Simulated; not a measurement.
# S4Se4, Hartree-Fock: a self-consistent calculation at fixed positions

Program: an electronic-structure code (development build), plane waves with its own PAW datasets. The cell is a known structure type with other elements put in, at an estimated volume. It was generated, and needn't be a real material.

## Input

Lengths are in Å, energies in eV and positions fractional. Keys for the starting density, mixing and convergence are left out.

```yaml
crystal:
  lattice:
    - [-13.320446, 0.0, 0.0]
    - [0.0, -3.19259, 2.513265]
    - [0.0, 3.19259, 2.513265]
  atoms:
    - { symbol: S, position: [0.83361, 0.9389, 0.0611] }
    - { symbol: S, position: [0.16639, 0.0611, 0.9389] }
    - { symbol: S, position: [0.66639, 0.4389, 0.5611] }
    - { symbol: S, position: [0.33361, 0.5611, 0.4389] }
    - { symbol: Se, position: [0.94816, 0.1849, 0.4403] }
    - { symbol: Se, position: [0.05184, 0.4403, 0.1849] }
    - { symbol: Se, position: [0.55184, 0.6849, 0.9403] }
    - { symbol: Se, position: [0.44816, 0.9403, 0.6849] }
kpoints:
  mp_grid: { grid: [1, 3, 3], shift: [0, 0, 0] }
magnetization:
  spin_polarized: false
scf:
  occupations: { method: fermi_dirac }
hamiltonian:
  pseudopotentials: { kind: paw }
  xc: hf
basis:
  ecutwfc: 420
```

## Result

The hybrid ran on the mesh above. Its free energy and density were then corrected to a 2×5×5 mesh, by adding the change that a PBE run showed between the two meshes.

- Free energy: -25259.4128 eV per cell, -3157.4266 eV per atom (its zero depends on the PAW datasets)
- Valence electrons: 88
- k-points at the start of the run: 4
- Spin: not polarised

Electrons near each atom are the smooth valence density's integral over a sphere (radii in Å: S 1.32, Se 1.40). The spheres may overlap, only waves up to 11 Å⁻¹ are summed, and the values aren't ionic charges.

| Atom | Electrons |
|---|---|
| S 1 | 5.12 |
| S 2 | 5.12 |
| S 3 | 5.12 |
| S 4 | 5.12 |
| Se 5 | 15.13 |
| Se 6 | 15.13 |
| Se 7 | 15.13 |
| Se 8 | 15.13 |

Long-wave Fourier components of the smooth valence density, as its integral over the cell times exp(-iG·r), in electrons:

| h k l | d, Å | Re | Im |
|---|---|---|---|
| 2 0 0 | 6.660 | 35.7 | 0.00 |
| 1 0 1 | 3.787 | -5.70 | -29.6 |
| 1 0 -1 | 3.787 | -5.70 | 29.6 |
| 1 1 0 | 3.787 | -5.70 | -29.6 |
| 1 -1 0 | 3.787 | -5.70 | 29.6 |
| 2 0 1 | 3.397 | -3.82 | -18.3 |
| 2 0 -1 | 3.397 | 3.82 | -18.3 |
| 2 1 0 | 3.397 | 3.82 | 18.3 |
| 2 -1 0 | 3.397 | -3.82 | 18.3 |
| 4 0 0 | 3.330 | 5.50 | 0.00 |
| 0 1 -1 | 3.193 | 6.30 | 0.00 |
| 1 1 -1 | 3.105 | -20.5 | 0.00 |
| 1 -1 1 | 3.105 | 20.5 | 0.00 |
| 3 0 1 | 2.951 | -15.5 | -15.3 |

This state isn't known to be the ground state.
